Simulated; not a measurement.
# S2BiCo2, a composed functional: a self-consistent calculation at fixed positions

Program: an electronic-structure code (development build), plane waves with its own PAW datasets. The cell is a known structure type with other elements put in, at an estimated volume. It was generated, and needn't be a real material.

## Input

Lengths are in Å, energies in eV and positions fractional. Keys for the starting density, mixing and convergence are left out.

```yaml
crystal:
  lattice:
    - [0.0, 3.77352601, 0.0]
    - [3.77352601, 0.0, 0.0]
    - [1.886763, 1.886763, -6.53432229]
  atoms:
    - { symbol: S, position: [0.3474, 0.3474, 0.3052], spin: 0.0 }
    - { symbol: S, position: [0.6526, 0.6526, 0.6948], spin: 0.0 }
    - { symbol: Bi, position: [0.0, 0.0, 0.0], spin: 0.0 }
    - { symbol: Co, position: [0.75, 0.25, 0.5], spin: 3.0 }
    - { symbol: Co, position: [0.25, 0.75, 0.5], spin: 3.0 }
kpoints:
  mp_grid: { grid: [5, 5, 3], shift: [0, 0, 0] }
magnetization:
  spin_polarized: true
scf:
  occupations: { method: fermi_dirac }
hamiltonian:
  pseudopotentials: { kind: paw }
  xc: { preset: r2scan0, exx: 0.106 }
basis:
  ecutwfc: 500
```

## Result

- Free energy: -24482.1438 eV per cell, -4896.4288 eV per atom (its zero depends on the PAW datasets)
- Energy extrapolated to zero smearing: -24482.1154 eV per cell
- Valence electrons: 61
- k-points at the start of the run: 24
- Spin: collinear
- Total spin moment of the cell: about 3.7 μB

Electrons near each atom are the smooth valence density's integral over a sphere (radii in Å: S 1.32, Bi 1.40, Co 1.39). The spheres may overlap, only waves up to 11 Å⁻¹ are summed, and the values aren't ionic charges. The spin moments are the program's own, from other spheres that don't overlap.

| Atom | Electrons | Spin moment, μB |
|---|---|---|
| S 1 | 5.56 | 0.07 |
| S 2 | 5.56 | 0.07 |
| Bi 3 | 12.58 | -0.41 |
| Co 4 | 16.93 | 2.11 |
| Co 5 | 16.93 | 2.11 |

Long-wave Fourier components of the smooth valence density, as its integral over the cell times exp(-iG·r), in electrons:

| h k l | d, Å | Re | Im |
|---|---|---|---|
| 0 0 1 | 6.534 | -22.2 | 0.00 |
| 0 1 0 | 3.625 | 5.32 | 0.00 |
| 0 1 1 | 3.625 | 5.32 | 0.00 |
| 1 0 0 | 3.625 | 5.32 | 0.00 |
| 1 0 1 | 3.625 | 5.32 | 0.00 |
| 0 0 2 | 3.267 | 30.2 | 0.00 |
| 0 1 2 | 2.852 | 12.0 | 0.00 |
| 0 1 -1 | 2.852 | 12.0 | 0.00 |
| 1 0 2 | 2.852 | 12.0 | 0.00 |
| 1 0 -1 | 2.852 | 12.0 | 0.00 |
| 1 1 1 | 2.668 | -12.6 | 0.00 |
| 1 -1 0 | 2.668 | -12.6 | 0.00 |
| 1 1 0 | 2.470 | 27.4 | 0.00 |
| 1 1 2 | 2.470 | 27.4 | 0.00 |

This state isn't known to be the ground state. A hybrid can settle in a wrong state on a partly filled d or f shell, so these values are doubtful.
